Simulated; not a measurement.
# SbNaF6, Hartree-Fock: a self-consistent calculation at fixed positions

Program: an electronic-structure code (development build), plane waves with its own PAW datasets. The cell is strained, with displaced atoms. It was generated, and needn't be a real material.

## Input

Lengths are in Å, energies in eV and positions fractional. Keys for the starting density, mixing and convergence are left out.

```yaml
crystal:
  lattice:
    - [-0.022455, 3.959539, 3.86506]
    - [4.013621, -0.084997, 3.927602]
    - [3.998076, 4.006536, -0.069453]
  atoms:
    - { symbol: Sb, position: [0.007351, 0.016161, 0.966139] }
    - { symbol: Na, position: [0.503813, 0.511983, 0.499353] }
    - { symbol: F, position: [0.74553, 0.24059, 0.237029] }
    - { symbol: F, position: [0.221427, 0.783093, 0.207727] }
    - { symbol: F, position: [0.21002, 0.784954, 0.780318] }
    - { symbol: F, position: [0.768714, 0.220657, 0.784284] }
    - { symbol: F, position: [0.240656, 0.223239, 0.763748] }
    - { symbol: F, position: [0.756602, 0.777703, 0.22236] }
kpoints:
  mp_grid: { grid: [2, 2, 2], shift: [0, 0, 0] }
magnetization:
  spin_polarized: false
scf:
  occupations: { method: cold, width: 0.2702 }
hamiltonian:
  pseudopotentials: { kind: paw }
  xc: hf
basis:
  ecutwfc: 420
```

## Result

The hybrid ran on the mesh above. Its free energy and density were then corrected to a 4×4×4 mesh, by adding the change that a PBE run showed between the two meshes.

- Free energy: -12701.6087 eV per cell, -1587.7011 eV per atom (its zero depends on the PAW datasets)
- Valence electrons: 66
- k-points at the start of the run: 8
- Spin: not polarised

Electrons near each atom are the smooth valence density's integral over a sphere (radii in Å: Sb 1.40, Na 1.40, F 0.96). The spheres may overlap, only waves up to 11 Å⁻¹ are summed, and the values aren't ionic charges.

| Atom | Electrons |
|---|---|
| Sb 1 | 15.71 |
| Na 2 | 8.58 |
| F 3 | 6.85 |
| F 4 | 6.91 |
| F 5 | 7.03 |
| F 6 | 7.01 |
| F 7 | 6.98 |
| F 8 | 6.89 |

Long-wave Fourier components of the smooth valence density, as its integral over the cell times exp(-iG·r), in electrons:

| h k l | d, Å | Re | Im |
|---|---|---|---|
| 0 1 0 | 4.670 | 9.88 | -0.67 |
| 0 0 1 | 4.647 | 9.64 | 2.12 |
| 1 0 0 | 4.573 | 7.26 | 0.05 |
| 1 1 1 | 4.539 | 9.05 | 1.55 |
| 1 0 1 | 4.024 | 30.8 | 2.61 |
| 0 1 1 | 4.017 | 30.5 | 2.91 |
| 1 1 0 | 3.929 | 29.9 | -1.29 |
| 0 1 -1 | 2.859 | 5.08 | -2.54 |
| 1 -1 0 | 2.856 | 5.11 | -1.83 |
| 1 1 2 | 2.829 | 5.09 | 2.52 |
| 1 0 -1 | 2.812 | 4.29 | -3.90 |
| 1 2 1 | 2.806 | 4.71 | -0.76 |
| 2 1 1 | 2.766 | 4.49 | -0.47 |
| 1 -1 1 | 2.449 | -0.89 | 1.55 |

This state isn't known to be the ground state.
